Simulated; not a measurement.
# F3KMn, a composed functional +U: a self-consistent calculation at fixed positions

Program: an electronic-structure code (development build), plane waves with its own PAW datasets. The cell is strained, with displaced atoms. It was generated, and needn't be a real material.

## Input

Lengths are in Å, energies in eV and positions fractional. Keys for the starting density, mixing and convergence are left out.

```yaml
crystal:
  lattice:
    - [4.166573, 0.000976, 0.000598]
    - [0.000976, 4.160663, -0.004891]
    - [0.000598, -0.004891, 4.158493]
  atoms:
    - { symbol: F, position: [0.486903, 0.001127, 0.004477] }
    - { symbol: F, position: [0.007385, 0.518714, 0.001096] }
    - { symbol: F, position: [0.010005, 0.008357, 0.498353] }
    - { symbol: K, position: [0.500818, 0.484974, 0.492905] }
    - { symbol: Mn, position: [0.004112, 0.991438, 0.003592] }
kpoints:
  mp_grid: { grid: [4, 4, 4], shift: [0.5, 0.5, 0.0] }
magnetization:
  spin_polarized: true
scf:
  occupations: { method: fermi_dirac }
hamiltonian:
  pseudopotentials: { kind: paw }
  xc: { exchange: { slater: 0.44, rpw86: 0.56 }, correlation: pbe }
  hubbard:
    projectors: all-electron-ortho-atomic
    sites: [{ species: Mn, l: d, u_eff: 5.09 }]
basis:
  ecutwfc: 420
```

## Result

- Free energy: -7804.1570 eV per cell, -1560.8314 eV per atom (its zero depends on the PAW datasets)
- Energy extrapolated to zero smearing: -7804.1570 eV per cell
- Valence electrons: 45
- k-points at the start of the run: 32
- Spin: collinear
- Total spin moment of the cell: about 5.0 μB

Electrons near each atom are the smooth valence density's integral over a sphere (radii in Å: F 0.96, K 1.40, Mn 1.40). The spheres may overlap, only waves up to 11 Å⁻¹ are summed, and the values aren't ionic charges. The spin moments are the program's own, from other spheres that don't overlap.

| Atom | Electrons | Spin moment, μB |
|---|---|---|
| F 1 | 6.72 | 0.05 |
| F 2 | 6.72 | 0.06 |
| F 3 | 6.71 | 0.06 |
| K 4 | 7.81 | 0.00 |
| Mn 5 | 14.36 | 4.06 |

Eigenvalues of the Hubbard occupation matrices (spin up; spin down):

- Mn 5 3d: 0.99 0.99 1.00 1.00 1.00; 0.03 0.03 0.03 0.07 0.07

Long-wave Fourier components of the smooth valence density, as its integral over the cell times exp(-iG·r), in electrons:

| h k l | d, Å | Re | Im |
|---|---|---|---|
| 1 0 0 | 4.167 | 11.8 | -1.48 |
| 0 1 0 | 4.161 | 11.9 | 0.40 |
| 0 0 1 | 4.159 | 11.8 | -0.84 |
| 1 1 0 | 2.945 | 9.71 | 0.58 |
| 0 1 -1 | 2.945 | 9.69 | 2.09 |
| 1 0 1 | 2.944 | 9.67 | -0.60 |
| 1 -1 0 | 2.943 | 9.66 | -2.24 |
| 1 0 -1 | 2.943 | 9.71 | -0.70 |
| 0 1 1 | 2.938 | 9.65 | 1.72 |
| 1 1 -1 | 2.405 | -9.15 | 1.13 |
| 1 -1 1 | 2.405 | -9.29 | -1.30 |
| 1 1 1 | 2.402 | -9.12 | 0.61 |
| 1 -1 -1 | 2.400 | -9.17 | -0.78 |
| 2 0 0 | 2.083 | 23.5 | -0.66 |

This state isn't known to be the ground state.
